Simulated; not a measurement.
# Os2Si2La, a composed functional: a self-consistent calculation at fixed positions

Program: an electronic-structure code (development build), plane waves with its own PAW datasets. The cell matches entry 1538243 of the Crystallography Open Database, at 0.975 times its volume per atom.

## Input

Lengths are in Å, energies in eV and positions fractional. Keys for the starting density, mixing and convergence are left out.

```yaml
crystal:
  lattice:
    - [-2.08207107, 2.08207107, 4.98809593]
    - [2.08207107, -2.08207107, 4.98809593]
    - [2.08207107, 2.08207107, -4.98809593]
  atoms:
    - { symbol: Os, position: [0.75, 0.25, 0.5] }
    - { symbol: Os, position: [0.25, 0.75, 0.5] }
    - { symbol: Si, position: [0.375, 0.375, 0.0] }
    - { symbol: Si, position: [0.625, 0.625, 0.0] }
    - { symbol: La, position: [0.0, 0.0, 0.0] }
kpoints:
  mp_grid: { grid: [5, 5, 6], shift: [0.0, 0.0, 0.0] }
magnetization:
  spin_polarized: false
scf:
  occupations: { method: fermi_dirac, width: 0.0983 }
  lower_state_search: "off"
hamiltonian:
  pseudopotentials: { kind: paw }
  xc:
    exchange: { pbe: { weight: 1.0, kappa: 0.475, mu: 0.2739 } }
    correlation: pbe
basis:
  ecutwfc: 420
```

## Result

- Free energy: -30447.5375 eV per cell, -6089.5075 eV per atom (its zero depends on the PAW datasets)
- Energy extrapolated to zero smearing: -30447.4918 eV per cell
- Valence electrons: 51
- k-points at the start of the run: 48
- Spin: not polarised

Electrons near each atom are the smooth valence density's integral over a sphere (radii in Å: Os 1.40, Si 1.40, La 1.40). The spheres may overlap, only waves up to 11 Å⁻¹ are summed, and the values aren't ionic charges.

| Atom | Electrons |
|---|---|
| Os 1 | 15.09 |
| Os 2 | 15.09 |
| Si 3 | 4.03 |
| Si 4 | 4.03 |
| La 5 | 8.31 |

Long-wave Fourier components of the smooth valence density, as its integral over the cell times exp(-iG·r), in electrons:

| h k l | d, Å | Re | Im |
|---|---|---|---|
| 1 1 -1 | 4.988 | -18.5 | 0.00 |
| 0 1 0 | 3.843 | 3.11 | 0.00 |
| 0 1 -1 | 3.843 | 3.11 | 0.00 |
| 1 0 0 | 3.843 | 3.11 | 0.00 |
| 1 0 -1 | 3.843 | 3.11 | 0.00 |
| 0 0 1 | 2.945 | -11.9 | 0.00 |
| 1 -1 0 | 2.945 | -11.9 | 0.00 |
| 1 2 -2 | 2.599 | 4.00 | 0.00 |
| 1 2 -1 | 2.599 | 4.00 | 0.00 |
| 2 1 -2 | 2.599 | 4.00 | 0.00 |
| 2 1 -1 | 2.599 | 4.00 | 0.00 |
| 0 2 -1 | 2.536 | 17.7 | 0.00 |
| 1 1 0 | 2.536 | 17.7 | 0.00 |
| 1 1 -2 | 2.536 | 17.7 | 0.00 |

This state isn't known to be the ground state.
